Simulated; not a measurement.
# YBaFe2O5, r2SCAN: a self-consistent calculation at fixed positions

Program: an electronic-structure code (development build), plane waves with its own PAW datasets. The cell matches entry 4313215 of the Crystallography Open Database, at 0.996 times its volume per atom.

## Input

Lengths are in Å, energies in eV and positions fractional. Keys for the starting density, mixing and convergence are left out.

```yaml
crystal:
  lattice:
    - [3.92705586, 0.0, 0.0]
    - [0.0, 3.9124336, 0.0]
    - [0.0, 0.0, 7.55908962]
  atoms:
    - { symbol: "Y", position: [0.0, 0.0, 0.5] }
    - { symbol: Ba, position: [0.0, 0.0, 0.0] }
    - { symbol: Fe, position: [0.5, 0.5, 0.26414] }
    - { symbol: Fe, position: [0.5, 0.5, 0.73586] }
    - { symbol: O, position: [0.5, 0.5, 0.0] }
    - { symbol: O, position: [0.5, 0.0, 0.314] }
    - { symbol: O, position: [0.5, 0.0, 0.686] }
    - { symbol: O, position: [0.0, 0.5, 0.3125] }
    - { symbol: O, position: [0.0, 0.5, 0.6875] }
kpoints:
  mp_grid: { grid: [5, 5, 3], shift: [0.5, 0.5, 0.0] }
magnetization:
  spin_polarized: false
scf:
  occupations: { method: gaussian, width: 0.0163 }
  lower_state_search: "off"
hamiltonian:
  pseudopotentials: { kind: paw }
  xc: r2scan
basis:
  ecutwfc: 500
```

## Result

- Free energy: -21644.9452 eV per cell, -2404.9939 eV per atom (its zero depends on the PAW datasets)
- Energy extrapolated to zero smearing: -21644.9443 eV per cell
- Valence electrons: 83
- k-points at the start of the run: 18
- Spin: not polarised

Electrons near each atom are the smooth valence density's integral over a sphere (radii in Å: Y 1.40, Ba 1.40, Fe 1.40, O 0.95). The spheres may overlap, only waves up to 11 Å⁻¹ are summed, and the values aren't ionic charges.

| Atom | Electrons |
|---|---|
| Y 1 | 8.84 |
| Ba 2 | 7.36 |
| Fe 3 | 16.06 |
| Fe 4 | 16.06 |
| O 5 | 5.66 |
| O 6 | 5.71 |
| O 7 | 5.71 |
| O 8 | 5.71 |
| O 9 | 5.71 |

Long-wave Fourier components of the smooth valence density, as the integral over the cell of the density times exp(-iG·r), in electrons:

| h k l | d, Å | Re | Im |
|---|---|---|---|
| 0 0 1 | 7.559 | -7.06 | 0.00 |
| 1 0 0 | 3.927 | -18.9 | 0.00 |
| 0 1 0 | 3.912 | -18.9 | 0.00 |
| 0 0 2 | 3.780 | -22.7 | 0.00 |
| 1 0 1 | 3.485 | -4.49 | 0.00 |
| 1 0 -1 | 3.485 | -4.49 | 0.00 |
| 0 1 1 | 3.475 | -4.65 | 0.00 |
| 0 1 -1 | 3.475 | -4.65 | 0.00 |
| 1 1 0 | 2.772 | 16.4 | 0.00 |
| 1 -1 0 | 2.772 | 16.4 | 0.00 |
| 1 0 2 | 2.723 | 24.3 | 0.00 |
| 1 0 -2 | 2.723 | 24.3 | 0.00 |
| 0 1 2 | 2.718 | 24.5 | 0.00 |
| 0 1 -2 | 2.718 | 24.5 | 0.00 |

This state isn't known to be the ground state. Spin polarisation was switched off, and a magnetic state may lie much lower.
